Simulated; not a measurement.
# As4Ge2, PBEsol: a self-consistent calculation at fixed positions

Program: an electronic-structure code (development build), plane waves with its own PAW datasets. The cell is a known structure type with other elements put in, then strained and with its atoms displaced. It was generated, and needn't be a real material.

## Input

Lengths are in Å, energies in eV and positions fractional. Keys for the starting density, mixing and convergence are left out.

```yaml
crystal:
  lattice:
    - [3.790342, 0.008479, -0.002942]
    - [0.008479, 3.931166, -0.11308]
    - [-0.006026, -0.231603, 8.043753]
  atoms:
    - { symbol: As, position: [0.993193, 0.488284, 0.299836] }
    - { symbol: As, position: [0.493201, 0.993005, 0.648631] }
    - { symbol: As, position: [0.028511, 0.008875, 0.97014] }
    - { symbol: As, position: [0.517453, 0.510086, 0.015757] }
    - { symbol: Ge, position: [0.004532, 0.517699, 0.715031] }
    - { symbol: Ge, position: [0.497874, 0.966566, 0.268355] }
kpoints:
  mp_grid: { grid: [5, 5, 3], shift: [0.0, 0.5, 0.0] }
magnetization:
  spin_polarized: false
scf:
  occupations: { method: fermi_dirac, width: 0.0107 }
  lower_state_search: "off"
hamiltonian:
  pseudopotentials: { kind: paw }
  xc: pbesol
basis:
  ecutwfc: 420
```

## Result

- Free energy: -27756.6742 eV per cell, -4626.1124 eV per atom (its zero depends on the PAW datasets)
- Energy extrapolated to zero smearing: -27756.6734 eV per cell
- Valence electrons: 88
- k-points at the start of the run: 38
- Spin: not polarised

Electrons near each atom are the smooth valence density's integral over a sphere (radii in Å: As 1.40, Ge 1.40). The spheres may overlap, only waves up to 11 Å⁻¹ are summed, and the values aren't ionic charges.

| Atom | Electrons |
|---|---|
| As 1 | 13.87 |
| As 2 | 13.80 |
| As 3 | 13.92 |
| As 4 | 13.97 |
| Ge 5 | 12.72 |
| Ge 6 | 12.81 |

Long-wave Fourier components of the smooth valence density, as its integral over the cell times exp(-iG·r), in electrons:

| h k l | d, Å | Re | Im |
|---|---|---|---|
| 0 0 1 | 8.034 | 10.6 | -1.07 |
| 0 0 2 | 4.017 | -11.4 | -4.52 |
| 0 1 0 | 3.926 | -0.12 | 3.25 |
| 1 0 0 | 3.790 | -0.14 | -1.23 |
| 0 1 -1 | 3.610 | -2.30 | -2.64 |
| 0 1 1 | 3.450 | -2.13 | 1.64 |
| 1 0 -1 | 3.430 | 0.38 | -4.84 |
| 1 0 1 | 3.426 | 3.25 | 3.83 |
| 0 1 -2 | 2.892 | 2.90 | 1.14 |
| 1 0 -2 | 2.759 | -4.91 | -14.2 |
| 1 0 2 | 2.755 | -4.71 | 13.4 |
| 1 1 0 | 2.733 | -18.1 | -6.46 |
| 0 1 2 | 2.730 | 5.00 | -5.49 |
| 1 -1 0 | 2.721 | -17.9 | -0.27 |

This state isn't known to be the ground state.
